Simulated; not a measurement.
# TeClCo3S3, PBE with spin-orbit coupling: a self-consistent calculation at fixed positions

Program: an electronic-structure code (development build), plane waves with its own PAW datasets. The cell is a known structure type with other elements put in, at an estimated volume. It was generated, and needn't be a real material.

## Input

Lengths are in Å, energies in eV and positions fractional. Keys for the starting density, mixing and convergence are left out.

```yaml
crystal:
  lattice:
    - [3.621299, 2.090758, 3.411743]
    - [-3.621299, 2.090758, 3.411743]
    - [0.0, -4.181516, 3.411743]
  atoms:
    - { symbol: Te, position: [0.25, 0.25, 0.25] }
    - { symbol: Cl, position: [0.5691, 0.5691, 0.5691] }
    - { symbol: Co, position: [0.7684, 0.1991, 0.7684], spin: 3, spin_axis: [0.67101, 0.38741, 0.63218] }
    - { symbol: Co, position: [0.7684, 0.7684, 0.1991], spin: 3, spin_axis: [0.67101, 0.38741, 0.63218] }
    - { symbol: Co, position: [0.1991, 0.7684, 0.7684], spin: 3, spin_axis: [0.67101, 0.38741, 0.63218] }
    - { symbol: S, position: [0.9734, 0.4641, 0.9734] }
    - { symbol: S, position: [0.9734, 0.9734, 0.4641] }
    - { symbol: S, position: [0.4641, 0.9734, 0.9734] }
kpoints:
  mp_grid: { grid: [4, 4, 4], shift: [0.0, 0.0, 0.0] }
magnetization:
  noncollinear: true
  spin_orbit: true
scf:
  occupations: { method: fermi_dirac }
hamiltonian:
  pseudopotentials: { kind: paw_fr }
  xc: pbe
basis:
  ecutwfc: 420
```

## Result

- Free energy: -26147.4625 eV per cell, -3268.4328 eV per atom (its zero depends on the PAW datasets)
- Energy extrapolated to zero smearing: -26147.3505 eV per cell
- Valence electrons: 92
- k-points at the start of the run: 64
- Spin: spinor wavefunctions
- Total spin moment of the cell: about (5.0, 2.9, 1.3) μB

Electrons near each atom are the smooth valence density's integral over a sphere (radii in Å: Te 1.40, Cl 1.28, Co 1.39, S 1.32). The spheres may overlap, only waves up to 11 Å⁻¹ are summed, and the values aren't ionic charges. The spin moments are the program's own, under a smooth weight round each atom that overlaps its neighbours', so an atom can show some of a neighbour's spin and they needn't add up to the total.

| Atom | Electrons | Spin moment (x, y, z), μB |
|---|---|---|
| Te 1 | 14.27 | -0.02, -0.01, -0.01 |
| Cl 2 | 6.31 | 0.11, 0.06, 0.03 |
| Co 3 | 16.57 | 1.50, 0.86, 0.39 |
| Co 4 | 16.57 | 1.50, 0.87, 0.39 |
| Co 5 | 16.57 | 1.49, 0.87, 0.41 |
| S 6 | 5.55 | 0.10, 0.06, 0.03 |
| S 7 | 5.55 | 0.10, 0.06, 0.03 |
| S 8 | 5.55 | 0.10, 0.06, 0.03 |

Long-wave Fourier components of the smooth valence density, as its integral over the cell times exp(-iG·r), in electrons:

| h k l | d, Å | Re | Im |
|---|---|---|---|
| 0 0 1 | 5.348 | 7.83 | 5.66 |
| 1 0 0 | 5.348 | 7.83 | 5.66 |
| 0 1 0 | 5.348 | 7.83 | 5.66 |
| 1 1 0 | 3.965 | 2.31 | 3.80 |
| 0 1 1 | 3.965 | 2.31 | 3.80 |
| 1 0 1 | 3.965 | 2.31 | 3.80 |
| 1 0 -1 | 3.621 | 0.64 | 0.00 |
| 0 1 -1 | 3.621 | 0.64 | 0.00 |
| 1 -1 0 | 3.621 | 0.64 | 0.00 |
| 1 1 1 | 3.412 | -12.6 | 49.0 |
| 1 1 -1 | 2.998 | -9.50 | -43.7 |
| 1 -1 1 | 2.998 | -9.50 | -43.7 |
| 1 -1 -1 | 2.998 | -9.50 | 43.7 |
| 0 0 2 | 2.674 | -33.1 | -1.60 |

This state isn't known to be the ground state.
